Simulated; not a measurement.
# Cu3Rh3Tm3, revPBE: a self-consistent calculation at fixed positions

Program: an electronic-structure code (development build), plane waves with its own PAW datasets. The cell is a known structure type with other elements put in, at an estimated volume. It was generated, and needn't be a real material.

## Input

Lengths are in Å, energies in eV and positions fractional. Keys for the starting density, mixing and convergence are left out.

```yaml
crystal:
  lattice:
    - [3.5155695, 6.08914107, 0.0]
    - [-3.5155695, 6.08914107, 0.0]
    - [0.0, 0.0, 3.44233847]
  atoms:
    - { symbol: Cu, position: [0.7349, 0.2651, 0.5] }
    - { symbol: Cu, position: [0.2651, 0.0, 0.5] }
    - { symbol: Cu, position: [0.0, 0.7349, 0.5] }
    - { symbol: Rh, position: [0.3333, 0.3334, 0.5] }
    - { symbol: Rh, position: [0.6667, 0.6666, 0.5] }
    - { symbol: Tm, position: [0.40225, 0.59775, 0.0] }
    - { symbol: Tm, position: [0.59775, 0.0, 0.0] }
    - { symbol: Tm, position: [0.0, 0.40225, 0.0] }
    - { symbol: Rh, position: [0.0, 0.0, 0.0] }
kpoints:
  mp_grid: { grid: [3, 3, 5], shift: [0.0, 0.0, 0.0] }
magnetization:
  spin_polarized: false
scf:
  occupations: { method: fermi_dirac }
  lower_state_search: "off"
hamiltonian:
  pseudopotentials: { kind: paw }
  xc: revpbe
basis:
  ecutwfc: 420
```

## Result

- Free energy: -77872.9700 eV per cell, -8652.5522 eV per atom (its zero depends on the PAW datasets)
- Energy extrapolated to zero smearing: -77872.3746 eV per cell
- Valence electrons: 177
- k-points at the start of the run: 12
- Spin: not polarised

Electrons near each atom are the smooth valence density's integral over a sphere (radii in Å: Cu 1.40, Rh 1.40, Tm 1.40). The spheres may overlap, only waves up to 11 Å⁻¹ are summed, and the values aren't ionic charges.

| Atom | Electrons |
|---|---|
| Cu 1 | 18.67 |
| Cu 2 | 18.67 |
| Cu 3 | 18.67 |
| Rh 4 | 16.52 |
| Rh 5 | 16.52 |
| Tm 6 | 21.12 |
| Tm 7 | 21.12 |
| Tm 8 | 21.12 |
| Rh 9 | 16.50 |

Long-wave Fourier components of the smooth valence density, as its integral over the cell times exp(-iG·r), in electrons:

| h k l | d, Å | Re | Im |
|---|---|---|---|
| 0 1 0 | 6.089 | 1.26 | 0.00 |
| 1 0 0 | 6.089 | 1.27 | 0.00 |
| 1 1 0 | 6.089 | 1.27 | 0.00 |
| 1 2 0 | 3.516 | -4.16 | 2.04 |
| 1 -1 0 | 3.516 | -4.16 | 2.04 |
| 2 1 0 | 3.516 | -4.16 | -2.04 |
| 0 0 1 | 3.442 | -7.28 | 0.00 |
| 0 2 0 | 3.045 | 12.4 | 0.00 |
| 2 0 0 | 3.045 | 12.4 | 0.00 |
| 2 2 0 | 3.045 | 12.4 | 0.00 |
| 0 1 1 | 2.997 | -0.30 | 0.00 |
| 0 1 -1 | 2.997 | -0.30 | 0.00 |
| 1 0 1 | 2.997 | -0.31 | 0.00 |
| 1 0 -1 | 2.997 | -0.31 | 0.00 |

This state isn't known to be the ground state.
